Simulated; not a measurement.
# Rh3Se2Pb2, B3LYP: a self-consistent calculation at fixed positions

Program: an electronic-structure code (development build), plane waves with its own PAW datasets. The cell is a known structure type with other elements put in, at an estimated volume. It was generated, and needn't be a real material.

## Input

Lengths are in Å, energies in eV and positions fractional. Keys for the starting density, mixing and convergence are left out.

```yaml
crystal:
  lattice:
    - [2.818891, 4.882457, 0.0]
    - [-2.818891, 4.882457, 0.0]
    - [0.0, -3.254971, 4.779873]
  atoms:
    - { symbol: Rh, position: [0.0, 0.0, 0.5] }
    - { symbol: Rh, position: [0.5, 0.0, 0.5] }
    - { symbol: Rh, position: [0.0, 0.5, 0.5] }
    - { symbol: Se, position: [0.2809, 0.2809, 0.8427] }
    - { symbol: Se, position: [0.7191, 0.7191, 0.1573] }
    - { symbol: Pb, position: [0.5, 0.5, 0.5] }
    - { symbol: Pb, position: [0.0, 0.0, 0.0] }
kpoints:
  mp_grid: { grid: [3, 3, 2], shift: [0, 0, 0] }
magnetization:
  spin_polarized: false
scf:
  occupations: { method: fermi_dirac, width: 0.0509 }
hamiltonian:
  pseudopotentials: { kind: paw }
  xc: b3lyp
basis:
  ecutwfc: 420
```

## Result

The hybrid ran on the mesh above. Its free energy and density were then corrected to a 4×4×4 mesh, by adding the change that a BLYP run showed between the two meshes.

- Free energy: -54046.6707 eV per cell, -7720.9530 eV per atom (its zero depends on the PAW datasets)
- Valence electrons: 111
- k-points at the start of the run: 8
- Spin: not polarised

Electrons near each atom are the smooth valence density's integral over a sphere (radii in Å: Rh 1.40, Se 1.40, Pb 1.40). The spheres may overlap, only waves up to 11 Å⁻¹ are summed, and the values aren't ionic charges.

| Atom | Electrons |
|---|---|
| Rh 1 | 16.66 |
| Rh 2 | 16.65 |
| Rh 3 | 16.65 |
| Se 4 | 15.55 |
| Se 5 | 15.55 |
| Pb 6 | 12.10 |
| Pb 7 | 12.03 |

Long-wave Fourier components of the smooth valence density, as its integral over the cell times exp(-iG·r), in electrons:

| h k l | d, Å | Re | Im |
|---|---|---|---|
| 0 0 1 | 4.780 | -27.3 | 0.00 |
| 1 0 0 | 4.622 | 8.73 | 0.00 |
| 0 1 0 | 4.622 | 8.73 | 0.00 |
| 1 1 -1 | 4.622 | 8.72 | 0.00 |
| 0 1 -1 | 4.036 | -17.4 | 0.00 |
| 1 0 -1 | 4.036 | -17.4 | 0.00 |
| 1 1 0 | 4.036 | -17.4 | 0.00 |
| 0 1 1 | 2.890 | 19.0 | 0.00 |
| 1 0 1 | 2.890 | 19.0 | 0.00 |
| 1 1 -2 | 2.890 | 19.0 | 0.00 |
| 2 1 -1 | 2.819 | 24.6 | 0.00 |
| 1 2 -1 | 2.819 | 24.6 | 0.00 |
| 1 -1 0 | 2.819 | 24.6 | 0.00 |
| 0 1 -2 | 2.473 | -6.96 | 0.00 |

This state isn't known to be the ground state.
